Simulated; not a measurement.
# O4IPrBi2Br, PBE: a self-consistent calculation at fixed positions

Program: an electronic-structure code (development build), plane waves with its own PAW datasets. The cell is a crystal's, with a point defect. It was generated, and needn't be a real material.

## Input

Lengths are in Å, energies in eV and positions fractional. Keys for the starting density, mixing and convergence are left out.

```yaml
crystal:
  lattice:
    - [4.160965, 0.004423, 0.012177]
    - [0.004423, 4.121301, -0.040813]
    - [0.029512, -0.098911, 9.842361]
  atoms:
    - { symbol: O, position: [0.517416, 0.945798, 0.846623] }
    - { symbol: O, position: [0.93807, 0.50224, 0.865606] }
    - { symbol: O, position: [0.485349, 0.988922, 0.143594] }
    - { symbol: O, position: [0.991327, 0.525389, 0.139165] }
    - { symbol: I, position: [0.002938, 0.985692, 0.509024] }
    - { symbol: Pr, position: [0.029189, 0.947788, 0.004813] }
    - { symbol: Bi, position: [0.531317, 0.471817, 0.751678] }
    - { symbol: Bi, position: [0.485369, 0.493565, 0.269614] }
    - { symbol: Br, position: [0.169814, 0.537738, 0.572407] }
kpoints:
  mp_grid: { grid: [4, 5, 2], shift: [0.0, 0.5, 0.5] }
magnetization:
  spin_polarized: false
scf:
  occupations: { method: fermi_dirac }
  lower_state_search: "off"
hamiltonian:
  pseudopotentials: { kind: paw }
  xc: pbe
basis:
  ecutwfc: 420
```

## Result

- Free energy: -44286.7280 eV per cell, -4920.7476 eV per atom (its zero depends on the PAW datasets)
- Energy extrapolated to zero smearing: -44286.4645 eV per cell
- Valence electrons: 91
- k-points at the start of the run: 20
- Spin: not polarised

Electrons near each atom are the smooth valence density's integral over a sphere (radii in Å: O 0.95, I 1.40, Pr 1.40, Bi 1.40, Br 1.40). The spheres may overlap, only waves up to 11 Å⁻¹ are summed, and the values aren't ionic charges.

| Atom | Electrons |
|---|---|
| O 1 | 5.63 |
| O 2 | 5.69 |
| O 3 | 5.58 |
| O 4 | 5.59 |
| I 5 | 15.65 |
| Pr 6 | 10.41 |
| Bi 7 | 13.09 |
| Bi 8 | 12.58 |
| Br 9 | 7.10 |

Long-wave Fourier components of the smooth valence density, as its integral over the cell times exp(-iG·r), in electrons:

| h k l | d, Å | Re | Im |
|---|---|---|---|
| 0 0 1 | 9.841 | 3.20 | 3.58 |
| 0 0 2 | 4.920 | -1.49 | -3.12 |
| 1 0 0 | 4.161 | 1.94 | -2.01 |
| 0 1 0 | 4.121 | -4.63 | 5.47 |
| 1 0 1 | 3.841 | -8.17 | 4.37 |
| 0 1 -1 | 3.828 | -1.42 | 3.51 |
| 1 0 -1 | 3.824 | -1.51 | 2.84 |
| 0 1 1 | 3.774 | -0.65 | 1.11 |
| 0 0 3 | 3.280 | -19.1 | 3.36 |
| 0 1 -2 | 3.191 | 29.0 | 6.26 |
| 1 0 2 | 3.187 | 30.4 | -9.16 |
| 1 0 -2 | 3.168 | 39.3 | 0.88 |
| 0 1 2 | 3.129 | 29.3 | 2.48 |
| 1 1 0 | 2.931 | 12.4 | 2.08 |

This state isn't known to be the ground state.
